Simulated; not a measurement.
# Se2Cl2O2, a composed functional: a self-consistent calculation at fixed positions

Program: an electronic-structure code (development build), plane waves with its own PAW datasets. The cell is a known structure type with other elements put in, then strained and with its atoms displaced. It was generated, and needn't be a real material.

## Input

Lengths are in Å, energies in eV and positions fractional. Keys for the starting density, mixing and convergence are left out.

```yaml
crystal:
  lattice:
    - [3.923903, -0.005576, -0.020822]
    - [-0.004973, 3.549435, -0.021659]
    - [-0.044116, -0.051456, 8.275211]
  atoms:
    - { symbol: Se, position: [0.002564, 0.439265, 0.140562] }
    - { symbol: Se, position: [0.474679, 0.004796, 0.877636] }
    - { symbol: Cl, position: [0.006097, 0.923162, 0.321373] }
    - { symbol: Cl, position: [0.524696, 0.47077, 0.677977] }
    - { symbol: O, position: [0.082217, 0.980901, 0.954312] }
    - { symbol: O, position: [0.551956, 0.483984, 0.094988] }
kpoints:
  mp_grid: { grid: [5, 5, 2], shift: [0.0, 0.0, 0.5] }
magnetization:
  spin_polarized: false
scf:
  occupations: { method: fermi_dirac }
  lower_state_search: "off"
hamiltonian:
  pseudopotentials: { kind: paw }
  xc: { exchange: rpw86, correlation: pbe }
basis:
  ecutwfc: 420
```

## Result

- Free energy: -14335.6840 eV per cell, -2389.2807 eV per atom (its zero depends on the PAW datasets)
- Energy extrapolated to zero smearing: -14335.6131 eV per cell
- Valence electrons: 58
- k-points at the start of the run: 25
- Spin: not polarised

Electrons near each atom are the smooth valence density's integral over a sphere (radii in Å: Se 1.40, Cl 1.28, O 0.95). The spheres may overlap, only waves up to 11 Å⁻¹ are summed, and the values aren't ionic charges.

| Atom | Electrons |
|---|---|
| Se 1 | 15.30 |
| Se 2 | 15.51 |
| Cl 3 | 6.26 |
| Cl 4 | 6.19 |
| O 5 | 5.75 |
| O 6 | 5.65 |

Long-wave Fourier components of the smooth valence density, as its integral over the cell times exp(-iG·r), in electrons:

| h k l | d, Å | Re | Im |
|---|---|---|---|
| 0 0 1 | 8.274 | 24.9 | -2.78 |
| 0 0 2 | 4.137 | -1.82 | -1.81 |
| 1 0 0 | 3.924 | -0.28 | -2.46 |
| 1 0 -1 | 3.560 | -2.58 | 18.3 |
| 0 1 0 | 3.549 | 0.37 | -3.40 |
| 1 0 1 | 3.531 | 1.24 | -23.4 |
| 0 1 -1 | 3.276 | 3.35 | -16.4 |
| 0 1 1 | 3.247 | 1.05 | 10.0 |
| 1 0 -2 | 2.862 | -5.02 | 8.16 |
| 1 0 2 | 2.832 | 3.48 | -11.1 |
| 0 0 3 | 2.758 | -7.91 | 1.89 |
| 0 1 -2 | 2.710 | 9.75 | -29.1 |
| 0 1 2 | 2.678 | -1.31 | 29.7 |
| 1 -1 0 | 2.636 | -6.78 | -4.41 |

This state isn't known to be the ground state.
